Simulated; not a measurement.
# Ge2Zr2Se2, B3LYP: a self-consistent calculation at fixed positions

Program: an electronic-structure code (development build), plane waves with its own PAW datasets. The cell is strained, with displaced atoms. It was generated, and needn't be a real material.

## Input

Lengths are in Å, energies in eV and positions fractional. Keys for the starting density, mixing and convergence are left out.

```yaml
crystal:
  lattice:
    - [3.67338, -0.004939, -0.005367]
    - [-0.004939, 3.669419, 0.000453]
    - [-0.011985, 0.001012, 8.190538]
  atoms:
    - { symbol: Ge, position: [0.970903, 0.976504, 0.991737] }
    - { symbol: Ge, position: [0.517996, 0.510615, 0.994457] }
    - { symbol: Zr, position: [0.042657, 0.50115, 0.302342] }
    - { symbol: Zr, position: [0.50897, 0.998875, 0.740125] }
    - { symbol: Se, position: [0.97902, 0.5062, 0.637192] }
    - { symbol: Se, position: [0.441372, 0.969528, 0.405733] }
kpoints:
  mp_grid: { grid: [3, 3, 2], shift: [0, 0, 0] }
magnetization:
  spin_polarized: false
scf:
  occupations: { method: fermi_dirac }
hamiltonian:
  pseudopotentials: { kind: paw }
  xc: b3lyp
basis:
  ecutwfc: 420
```

## Result

The hybrid ran on the mesh above. Its free energy and density were then corrected to a 5×5×3 mesh, by adding the change that a BLYP run showed between the two meshes.

- Free energy: -27961.3052 eV per cell, -4660.2175 eV per atom (its zero depends on the PAW datasets)
- Valence electrons: 84
- k-points at the start of the run: 10
- Spin: not polarised

Electrons near each atom are the smooth valence density's integral over a sphere (radii in Å: Ge 1.40, Zr 1.40, Se 1.40). The spheres may overlap, only waves up to 11 Å⁻¹ are summed, and the values aren't ionic charges.

| Atom | Electrons |
|---|---|
| Ge 1 | 13.26 |
| Ge 2 | 13.24 |
| Zr 3 | 10.09 |
| Zr 4 | 10.16 |
| Se 5 | 15.38 |
| Se 6 | 15.46 |

Long-wave Fourier components of the smooth valence density, as its integral over the cell times exp(-iG·r), in electrons:

| h k l | d, Å | Re | Im |
|---|---|---|---|
| 0 0 1 | 8.191 | -0.05 | 4.74 |
| 0 0 2 | 4.095 | 11.2 | 5.01 |
| 1 0 0 | 3.673 | 0.30 | -1.16 |
| 0 1 0 | 3.669 | -0.25 | 5.23 |
| 1 0 -1 | 3.355 | 5.46 | 3.72 |
| 0 1 1 | 3.349 | 0.56 | -2.16 |
| 0 1 -1 | 3.348 | -1.05 | 2.22 |
| 1 0 1 | 3.348 | -6.05 | 8.48 |
| 1 0 -2 | 2.739 | -9.54 | 16.9 |
| 0 1 2 | 2.733 | 2.53 | 18.6 |
| 0 1 -2 | 2.732 | 5.81 | -13.4 |
| 1 0 2 | 2.731 | 1.43 | -13.0 |
| 0 0 3 | 2.730 | 34.1 | -4.51 |
| 1 -1 0 | 2.600 | -11.3 | -1.93 |

This state isn't known to be the ground state.
